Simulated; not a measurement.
# LuBi2O4Cl, r2SCAN: a self-consistent calculation at fixed positions

Program: an electronic-structure code (development build), plane waves with its own PAW datasets. The cell is a known structure type with other elements put in, at an estimated volume. It was generated, and needn't be a real material.

## Input

Lengths are in Å, energies in eV and positions fractional. Keys for the starting density, mixing and convergence are left out.

```yaml
crystal:
  lattice:
    - [3.845579, 0.0, 0.0]
    - [0.0, 3.845579, 0.0]
    - [0.0, 0.0, 9.131347]
  atoms:
    - { symbol: Lu, position: [0.0, 0.0, 0.0] }
    - { symbol: Bi, position: [0.5, 0.5, 0.7293] }
    - { symbol: Bi, position: [0.5, 0.5, 0.2707] }
    - { symbol: O, position: [0.5, 0.0, 0.854] }
    - { symbol: O, position: [0.0, 0.5, 0.854] }
    - { symbol: O, position: [0.5, 0.0, 0.146] }
    - { symbol: O, position: [0.0, 0.5, 0.146] }
    - { symbol: Cl, position: [0.0, 0.0, 0.5] }
kpoints:
  mp_grid: { grid: [5, 5, 2], shift: [0.5, 0.5, 0.0] }
magnetization:
  spin_polarized: false
scf:
  occupations: { method: fermi_dirac }
  lower_state_search: "off"
hamiltonian:
  pseudopotentials: { kind: paw }
  xc: r2scan
basis:
  ecutwfc: 500
```

## Result

- Free energy: -42930.9291 eV per cell, -5366.3661 eV per atom (its zero depends on the PAW datasets)
- Energy extrapolated to zero smearing: -42930.9291 eV per cell
- Valence electrons: 86
- k-points at the start of the run: 12
- Spin: not polarised

Electrons near each atom are the smooth valence density's integral over a sphere (radii in Å: Lu 1.40, Bi 1.40, O 0.95, Cl 1.28). The spheres may overlap, only waves up to 11 Å⁻¹ are summed, and the values aren't ionic charges.

| Atom | Electrons |
|---|---|
| Lu 1 | 22.92 |
| Bi 2 | 12.70 |
| Bi 3 | 12.70 |
| O 4 | 5.74 |
| O 5 | 5.74 |
| O 6 | 5.74 |
| O 7 | 5.74 |
| Cl 8 | 6.19 |

Long-wave Fourier components of the smooth valence density, as its integral over the cell times exp(-iG·r), in electrons:

| h k l | d, Å | Re | Im |
|---|---|---|---|
| 0 0 1 | 9.131 | 27.8 | 0.00 |
| 0 0 2 | 4.566 | -0.59 | 0.00 |
| 0 1 0 | 3.846 | 4.77 | 0.00 |
| 1 0 0 | 3.846 | 4.77 | 0.00 |
| 0 1 1 | 3.544 | 16.9 | 0.00 |
| 0 1 -1 | 3.544 | 16.9 | 0.00 |
| 1 0 1 | 3.544 | 16.9 | 0.00 |
| 1 0 -1 | 3.544 | 16.9 | 0.00 |
| 0 0 3 | 3.044 | 2.86 | 0.00 |
| 0 1 2 | 2.941 | 35.3 | 0.00 |
| 0 1 -2 | 2.941 | 35.3 | 0.00 |
| 1 0 2 | 2.941 | 35.3 | 0.00 |
| 1 0 -2 | 2.941 | 35.3 | 0.00 |
| 1 1 0 | 2.719 | 16.3 | 0.00 |

This state isn't known to be the ground state.
